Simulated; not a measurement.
# NaBr6YCs2, PBE: a self-consistent calculation at fixed positions

Program: an electronic-structure code (development build), plane waves with its own PAW datasets. The cell is strained, with displaced atoms. It was generated, and needn't be a real material.

## Input

Lengths are in Å, energies in eV and positions fractional. Keys for the starting density, mixing and convergence are left out.

```yaml
crystal:
  lattice:
    - [0.007955, 5.734522, 5.737613]
    - [5.737927, -0.004708, 5.750276]
    - [5.724107, 5.733365, 0.009112]
  atoms:
    - { symbol: Na, position: [0.512741, 0.475375, 0.518194] }
    - { symbol: Br, position: [0.756752, 0.250253, 0.243841] }
    - { symbol: Br, position: [0.187285, 0.761639, 0.295668] }
    - { symbol: Br, position: [0.229216, 0.756307, 0.746748] }
    - { symbol: Br, position: [0.759886, 0.234678, 0.756392] }
    - { symbol: Br, position: [0.232664, 0.247269, 0.757261] }
    - { symbol: Br, position: [0.790752, 0.725601, 0.240222] }
    - { symbol: "Y", position: [0.991883, 0.996562, 0.994] }
    - { symbol: Cs, position: [0.279255, 0.218125, 0.228635] }
    - { symbol: Cs, position: [0.748321, 0.78524, 0.754769] }
kpoints:
  mp_grid: { grid: [3, 3, 3], shift: [0.5, 0.5, 0.0] }
magnetization:
  spin_polarized: false
scf:
  occupations: { method: fermi_dirac }
  lower_state_search: "off"
hamiltonian:
  pseudopotentials: { kind: paw }
  xc: pbe
basis:
  ecutwfc: 420
```

## Result

- Free energy: -33394.0031 eV per cell, -3339.4003 eV per atom (its zero depends on the PAW datasets)
- Energy extrapolated to zero smearing: -33394.0031 eV per cell
- Valence electrons: 80
- k-points at the start of the run: 14
- Spin: not polarised

Electrons near each atom are the smooth valence density's integral over a sphere (radii in Å: Na 1.40, Br 1.40, Y 1.40, Cs 1.40). The spheres may overlap, only waves up to 11 Å⁻¹ are summed, and the values aren't ionic charges.

| Atom | Electrons |
|---|---|
| Na 1 | 8.24 |
| Br 2 | 6.10 |
| Br 3 | 6.10 |
| Br 4 | 6.12 |
| Br 5 | 6.15 |
| Br 6 | 6.11 |
| Br 7 | 6.12 |
| Y 8 | 8.79 |
| Cs 9 | 6.67 |
| Cs 10 | 6.68 |

Long-wave Fourier components of the smooth valence density, as its integral over the cell times exp(-iG·r), in electrons:

| h k l | d, Å | Re | Im |
|---|---|---|---|
| 0 1 0 | 6.633 | 4.18 | -1.12 |
| 1 1 1 | 6.626 | -1.67 | 1.31 |
| 1 0 0 | 6.614 | 5.33 | 1.52 |
| 0 0 1 | 6.612 | 1.24 | 1.50 |
| 1 1 0 | 5.739 | 14.7 | 4.55 |
| 1 0 1 | 5.736 | 14.6 | -0.28 |
| 0 1 1 | 5.727 | 14.9 | -0.41 |
| 1 2 1 | 4.062 | 13.9 | 0.29 |
| 0 1 -1 | 4.059 | 14.5 | -1.41 |
| 2 1 1 | 4.056 | 15.1 | -1.24 |
| 1 -1 0 | 4.055 | 14.3 | -5.41 |
| 1 1 2 | 4.051 | 14.4 | 0.79 |
| 1 0 -1 | 4.046 | 13.9 | 2.30 |
| 1 2 0 | 3.465 | -4.39 | -0.89 |

This state isn't known to be the ground state.
